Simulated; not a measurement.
# RbYbS2, r2SCAN with spin-orbit coupling: a self-consistent calculation at fixed positions

Program: an electronic-structure code (development build), plane waves with its own PAW datasets. The cell is a known structure type with other elements put in, at an estimated volume. It was generated, and needn't be a real material.

## Input

Lengths are in Å, energies in eV and positions fractional. Keys for the starting density, mixing and convergence are left out.

```yaml
crystal:
  lattice:
    - [4.034752, 0.0, 0.0]
    - [-2.017376, 3.494198, 0.0]
    - [0.0, -2.329462, 7.40443]
  atoms:
    - { symbol: Rb, position: [0.0, 0.0, 0.0] }
    - { symbol: Yb, position: [0.5, 0.0, 0.5] }
    - { symbol: S, position: [0.23346, 0.46692, 0.70038] }
    - { symbol: S, position: [0.76654, 0.53308, 0.29962] }
kpoints:
  mp_grid: { grid: [5, 5, 3], shift: [0.0, 0.5, 0.5] }
magnetization:
  noncollinear: true
  spin_orbit: true
scf:
  occupations: { method: fermi_dirac }
hamiltonian:
  pseudopotentials: { kind: paw_fr }
  xc: r2scan
basis:
  ecutwfc: 500
```

## Result

- Free energy: -18874.5447 eV per cell, -4718.6362 eV per atom (its zero depends on the PAW datasets)
- Energy extrapolated to zero smearing: -18874.4359 eV per cell
- Valence electrons: 45
- k-points at the start of the run: 24
- Spin: spinor wavefunctions, with every site's spin moment under 0.01 μB

Electrons near each atom are the smooth valence density's integral over a sphere (radii in Å: Rb 1.40, Yb 1.40, S 1.32). The spheres may overlap, only waves up to 11 Å⁻¹ are summed, and the values aren't ionic charges.

| Atom | Electrons |
|---|---|
| Rb 1 | 7.51 |
| Yb 2 | 21.89 |
| S 3 | 5.39 |
| S 4 | 5.39 |

Long-wave Fourier components of the smooth valence density, as the integral over the cell of the density times exp(-iG·r), in electrons:

| h k l | d, Å | Re | Im |
|---|---|---|---|
| 0 0 1 | 7.404 | -17.7 | 0.00 |
| 0 0 2 | 3.702 | 17.5 | 0.00 |
| 1 0 0 | 3.452 | -11.9 | 0.00 |
| 1 -1 0 | 3.452 | -11.9 | 0.00 |
| 0 1 -1 | 3.452 | -11.9 | 0.00 |
| 0 1 0 | 3.333 | 15.8 | 0.00 |
| 1 0 -1 | 3.333 | 15.8 | 0.00 |
| 1 -1 1 | 3.333 | 15.8 | 0.00 |
| 1 0 1 | 2.958 | 25.1 | 0.00 |
| 1 -1 -1 | 2.958 | 25.1 | 0.00 |
| 0 1 -2 | 2.958 | 25.1 | 0.00 |
| 0 1 1 | 2.747 | -9.52 | 0.00 |
| 1 0 -2 | 2.747 | -9.52 | 0.00 |
| 1 -1 2 | 2.747 | -9.52 | 0.00 |

A later search on this cell and these settings reached a lower state, so the state above isn't the ground state.
